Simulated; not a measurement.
# Ce2Se8Ge2K2, a composed functional: a self-consistent calculation at fixed positions

Program: an electronic-structure code (development build), plane waves with its own PAW datasets. The cell is a known structure type with other elements put in, at an estimated volume. It was generated, and needn't be a real material.

## Input

Lengths are in Å, energies in eV and positions fractional. Keys for the starting density, mixing and convergence are left out.

```yaml
crystal:
  lattice:
    - [6.764469, 0.0, 0.0]
    - [0.0, 6.945271, 0.0]
    - [-2.774423, 0.0, 8.459856]
  atoms:
    - { symbol: Ce, position: [0.2317, 0.9997, 0.55344] }
    - { symbol: Ce, position: [0.7683, 0.4997, 0.44656] }
    - { symbol: Se, position: [0.0097, 0.2588, 0.28353] }
    - { symbol: Se, position: [0.9903, 0.7588, 0.71647] }
    - { symbol: Se, position: [0.0327, 0.275, 0.73059] }
    - { symbol: Se, position: [0.9673, 0.775, 0.26941] }
    - { symbol: Se, position: [0.4148, 0.5346, 0.15133] }
    - { symbol: Se, position: [0.5852, 0.0346, 0.84867] }
    - { symbol: Se, position: [0.5771, 0.0852, 0.42233] }
    - { symbol: Se, position: [0.4229, 0.5852, 0.57767] }
    - { symbol: Ge, position: [0.2168, 0.532, 0.3182] }
    - { symbol: Ge, position: [0.7832, 0.032, 0.6818] }
    - { symbol: K, position: [0.2576, 0.0114, 0.0624] }
    - { symbol: K, position: [0.7424, 0.5114, 0.9376] }
kpoints:
  mp_grid: { grid: [3, 3, 2], shift: [0.0, 0.0, 0.0] }
magnetization:
  spin_polarized: false
scf:
  occupations: { method: fermi_dirac }
  lower_state_search: "off"
hamiltonian:
  pseudopotentials: { kind: paw }
  xc: { exchange: { rpw86: 0.18, pbe: 0.82 }, correlation: pbe }
basis:
  ecutwfc: 420
```

## Result

- Free energy: -68671.3795 eV per cell, -4905.0985 eV per atom (its zero depends on the PAW datasets)
- Energy extrapolated to zero smearing: -68671.0465 eV per cell
- Valence electrons: 198
- k-points at the start of the run: 8
- Spin: not polarised

Electrons near each atom are the smooth valence density's integral over a sphere (radii in Å: Ce 1.40, Se 1.40, Ge 1.40, K 1.40). The spheres may overlap, only waves up to 11 Å⁻¹ are summed, and the values aren't ionic charges.

| Atom | Electrons |
|---|---|
| Ce 1 | 9.30 |
| Ce 2 | 9.30 |
| Se 3 | 15.12 |
| Se 4 | 15.12 |
| Se 5 | 15.11 |
| Se 6 | 15.11 |
| Se 7 | 15.10 |
| Se 8 | 15.10 |
| Se 9 | 15.11 |
| Se 10 | 15.11 |
| Ge 11 | 13.34 |
| Ge 12 | 13.34 |
| K 13 | 7.80 |
| K 14 | 7.80 |

Long-wave Fourier components of the smooth valence density, as its integral over the cell times exp(-iG·r), in electrons:

| h k l | d, Å | Re | Im |
|---|---|---|---|
| 0 0 1 | 8.460 | -34.7 | 0.00 |
| 1 0 0 | 6.428 | 13.4 | 0.00 |
| 1 0 -1 | 6.118 | 17.4 | 0.00 |
| 0 1 1 | 5.368 | 2.33 | 29.9 |
| 0 1 -1 | 5.368 | -2.33 | -29.9 |
| 1 1 0 | 4.717 | 5.93 | 18.7 |
| 1 -1 0 | 4.717 | -5.93 | 18.7 |
| 1 1 -1 | 4.591 | -7.79 | -2.67 |
| 1 -1 -1 | 4.591 | 7.79 | -2.67 |
| 1 0 1 | 4.488 | -27.4 | 0.00 |
| 0 0 2 | 4.230 | -37.5 | 0.00 |
| 1 0 -2 | 4.182 | -31.8 | 0.00 |
| 1 1 1 | 3.770 | -3.35 | -15.3 |
| 1 -1 1 | 3.770 | 3.35 | -15.3 |

This state isn't known to be the ground state.
